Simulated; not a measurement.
# P4Cu4Hf4Os, PBE +U: a self-consistent calculation at fixed positions

Program: an electronic-structure code (development build), plane waves with its own PAW datasets. The cell is a crystal's, with a point defect. It was generated, and needn't be a real material.

## Input

Lengths are in Å, energies in eV and positions fractional. Keys for the starting density, mixing and convergence are left out.

```yaml
crystal:
  lattice:
    - [1.931365, 3.358732, -6.413424]
    - [-3.976947, 6.808759, 0.01354]
    - [1.934588, 3.385944, 6.428952]
  atoms:
    - { symbol: P, position: [0.045605, 0.163163, 0.273999] }
    - { symbol: P, position: [0.053538, 0.668391, 0.281364] }
    - { symbol: P, position: [0.546756, 0.157751, 0.772731] }
    - { symbol: P, position: [0.558435, 0.664049, 0.777288] }
    - { symbol: Cu, position: [0.346531, 0.171222, 0.967563], spin: 1.0 }
    - { symbol: Cu, position: [0.348796, 0.672229, 0.980497], spin: 1.0 }
    - { symbol: Cu, position: [0.854888, 0.169478, 0.485384], spin: 1.0 }
    - { symbol: Cu, position: [0.853362, 0.657177, 0.48938], spin: 1.0 }
    - { symbol: Hf, position: [0.012105, 0.990736, 0.007401] }
    - { symbol: Hf, position: [0.995834, 0.502773, 0.992166] }
    - { symbol: Hf, position: [0.510759, 0.997651, 0.509016] }
    - { symbol: Hf, position: [0.515066, 0.495524, 0.506508] }
    - { symbol: Os, position: [0.591246, 0.33284, 0.961658], spin: 2.0 }
kpoints:
  mp_grid: { grid: [3, 3, 3], shift: [0.5, 0.5, 0.5] }
magnetization:
  spin_polarized: true
scf:
  occupations: { method: fermi_dirac, width: 0.0102 }
hamiltonian:
  pseudopotentials: { kind: paw }
  xc: pbe
  hubbard:
    sites: [{ species: Cu, l: d, u_eff: 3.29 }]
    projectors: all-electron-ortho-atomic
basis:
  ecutwfc: 420
```

## Result

- Free energy: -103787.6013 eV per cell, -7983.6616 eV per atom (its zero depends on the PAW datasets)
- Energy extrapolated to zero smearing: -103787.5997 eV per cell
- Valence electrons: 216
- k-points at the start of the run: 14
- Spin: collinear

Electrons near each atom are the smooth valence density's integral over a sphere (radii in Å: P 1.39, Cu 1.40, Hf 1.40, Os 1.40). The spheres may overlap, only waves up to 11 Å⁻¹ are summed, and the values aren't ionic charges. The spin moments are the program's own, from other spheres that don't overlap.

| Atom | Electrons | Spin moment, μB |
|---|---|---|
| P 1 | 4.46 | -0.01 |
| P 2 | 4.43 | 0.00 |
| P 3 | 4.89 | -0.01 |
| P 4 | 4.64 | -0.01 |
| Cu 5 | 18.29 | -0.02 |
| Cu 6 | 18.13 | -0.01 |
| Cu 7 | 18.11 | 0.00 |
| Cu 8 | 18.09 | 0.00 |
| Hf 9 | 23.67 | -0.04 |
| Hf 10 | 23.64 | -0.01 |
| Hf 11 | 23.63 | -0.02 |
| Hf 12 | 23.67 | -0.03 |
| Os 13 | 14.73 | -0.15 |

Long-wave Fourier components of the smooth valence density, as its integral over the cell times exp(-iG·r), in electrons:

| h k l | d, Å | Re | Im |
|---|---|---|---|
| 0 1 0 | 6.836 | -7.95 | -11.3 |
| 1 0 -1 | 6.421 | 37.4 | -28.3 |
| 0 1 1 | 6.003 | -1.72 | -11.6 |
| 1 1 0 | 5.982 | 11.8 | 3.53 |
| 0 0 1 | 5.974 | 12.7 | 8.51 |
| 1 0 0 | 5.962 | -10.2 | 9.27 |
| 1 -1 -1 | 4.684 | -4.00 | -12.6 |
| 1 1 -1 | 4.676 | 12.6 | 8.25 |
| 1 1 1 | 3.887 | 8.52 | 3.57 |
| 0 2 1 | 3.772 | -8.15 | 10.4 |
| 1 2 0 | 3.765 | 1.30 | -7.76 |
| 0 1 -1 | 3.751 | -7.24 | -4.21 |
| 1 -1 0 | 3.750 | -1.61 | -15.5 |
| 1 -1 -2 | 3.626 | -8.24 | -10.6 |

This state isn't known to be the ground state.
